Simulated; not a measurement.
# F6Cs2Cu, BLYP: a self-consistent calculation at fixed positions

Program: an electronic-structure code (development build), plane waves with its own PAW datasets. The cell matches entry 1540258 of the Crystallography Open Database, at 0.984 times its volume per atom.

## Input

Lengths are in Å, energies in eV and positions fractional. Keys for the starting density, mixing and convergence are left out.

```yaml
crystal:
  lattice:
    - [-3.12072143, 3.12072143, 4.41036369]
    - [3.12072143, -3.12072143, 4.41036369]
    - [3.12072143, 3.12072143, -4.41036369]
  atoms:
    - { symbol: F, position: [0.199, 0.199, 0.0] }
    - { symbol: F, position: [0.801, 0.801, 0.0] }
    - { symbol: F, position: [0.197, 0.197, 0.394] }
    - { symbol: F, position: [0.197, 0.803, 0.0] }
    - { symbol: F, position: [0.803, 0.803, 0.606] }
    - { symbol: F, position: [0.803, 0.197, 0.0] }
    - { symbol: Cs, position: [0.75, 0.25, 0.5] }
    - { symbol: Cs, position: [0.25, 0.75, 0.5] }
    - { symbol: Cu, position: [0.0, 0.0, 0.0] }
kpoints:
  mp_grid: { grid: [4, 4, 4], shift: [0.0, 0.0, 0.0] }
magnetization:
  spin_polarized: false
scf:
  occupations: { method: fermi_dirac }
  lower_state_search: "off"
hamiltonian:
  pseudopotentials: { kind: paw }
  xc: blyp
basis:
  ecutwfc: 420
```

## Result

- Free energy: -22878.5528 eV per cell, -2542.0614 eV per atom (its zero depends on the PAW datasets)
- Energy extrapolated to zero smearing: -22878.4447 eV per cell
- Valence electrons: 79
- k-points at the start of the run: 13
- Spin: not polarised

Electrons near each atom are the smooth valence density's integral over a sphere (radii in Å: F 0.96, Cs 1.40, Cu 1.40). The spheres may overlap, only waves up to 11 Å⁻¹ are summed, and the values aren't ionic charges.

| Atom | Electrons |
|---|---|
| F 1 | 6.71 |
| F 2 | 6.71 |
| F 3 | 6.71 |
| F 4 | 6.71 |
| F 5 | 6.71 |
| F 6 | 6.71 |
| Cs 7 | 6.68 |
| Cs 8 | 6.68 |
| Cu 9 | 21.78 |

Long-wave Fourier components of the smooth valence density, as its integral over the cell times exp(-iG·r), in electrons:

| h k l | d, Å | Re | Im |
|---|---|---|---|
| 0 1 0 | 5.095 | 29.3 | 0.00 |
| 0 1 -1 | 5.095 | 29.3 | 0.00 |
| 1 0 0 | 5.095 | 29.3 | 0.00 |
| 1 0 -1 | 5.095 | 29.3 | 0.00 |
| 0 0 1 | 4.413 | 21.0 | 0.00 |
| 1 -1 0 | 4.413 | 21.0 | 0.00 |
| 1 1 -1 | 4.410 | 20.8 | 0.00 |
| 1 -1 1 | 3.121 | 14.5 | 0.00 |
| 1 -1 -1 | 3.121 | 14.5 | 0.00 |
| 0 2 -1 | 3.120 | 14.3 | 0.00 |
| 1 1 0 | 3.120 | 14.3 | 0.00 |
| 1 1 -2 | 3.120 | 14.3 | 0.00 |
| 2 0 -1 | 3.120 | 14.3 | 0.00 |
| 0 1 1 | 2.661 | 11.3 | 0.00 |

This state isn't known to be the ground state.
